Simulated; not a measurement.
# N2Zn2Li2, PBEsol: a self-consistent calculation at fixed positions

Program: an electronic-structure code (development build), plane waves with its own PAW datasets. The cell is strained, with displaced atoms. It was generated, and needn't be a real material.

## Input

Lengths are in Å, energies in eV and positions fractional. Keys for the starting density, mixing and convergence are left out.

```yaml
crystal:
  lattice:
    - [-2.406235, 4.914608, 2.450292]
    - [2.498078, 0.001164, 2.539806]
    - [2.429385, 2.43395, 0.069857]
  atoms:
    - { symbol: "N", position: [0.981449, 0.001059, 0.024077] }
    - { symbol: "N", position: [0.506557, 0.498534, 0.984775] }
    - { symbol: Zn, position: [0.372505, 0.145269, 0.750099] }
    - { symbol: Zn, position: [0.891635, 0.627667, 0.72148] }
    - { symbol: Li, position: [0.140375, 0.407108, 0.194282] }
    - { symbol: Li, position: [0.594486, 0.870568, 0.282973] }
kpoints:
  mp_grid: { grid: [3, 6, 6], shift: [0.0, 0.0, 0.0] }
magnetization:
  spin_polarized: false
scf:
  occupations: { method: fermi_dirac }
  lower_state_search: "off"
hamiltonian:
  pseudopotentials: { kind: paw }
  xc: pbesol
basis:
  ecutwfc: 420
```

## Result

- Free energy: -7726.3761 eV per cell, -1287.7294 eV per atom (its zero depends on the PAW datasets)
- Energy extrapolated to zero smearing: -7726.3749 eV per cell
- Valence electrons: 40
- k-points at the start of the run: 56
- Spin: not polarised

Electrons near each atom are the smooth valence density's integral over a sphere (radii in Å: N 1.02, Zn 1.40, Li 1.40). The spheres may overlap, only waves up to 11 Å⁻¹ are summed, and the values aren't ionic charges.

| Atom | Electrons |
|---|---|
| N 1 | 4.80 |
| N 2 | 4.80 |
| Zn 3 | 11.62 |
| Zn 4 | 11.76 |
| Li 5 | 3.65 |
| Li 6 | 3.76 |

Long-wave Fourier components of the smooth valence density, as the integral over the cell of the density times exp(-iG·r), in electrons:

| h k l | d, Å | Re | Im |
|---|---|---|---|
| 1 0 0 | 5.620 | 0.35 | -0.75 |
| 0 1 0 | 3.016 | -0.98 | -0.33 |
| 0 1 1 | 2.979 | 1.26 | -3.03 |
| 1 0 1 | 2.924 | 0.07 | -0.99 |
| 1 1 1 | 2.880 | 6.14 | -12.6 |
| 1 -1 0 | 2.878 | 6.63 | -12.4 |
| 2 0 0 | 2.810 | 8.20 | 13.0 |
| 0 0 1 | 2.773 | 5.22 | 12.3 |
| 1 1 0 | 2.480 | -12.6 | 2.10 |
| 2 0 1 | 2.445 | -12.7 | -0.28 |
| 1 -1 -1 | 2.439 | -12.3 | 1.04 |
| 2 1 1 | 2.283 | 0.54 | 0.08 |
| 2 -1 0 | 2.266 | -1.39 | -1.24 |
| 1 0 -1 | 2.201 | -0.80 | -1.26 |

This state isn't known to be the ground state.
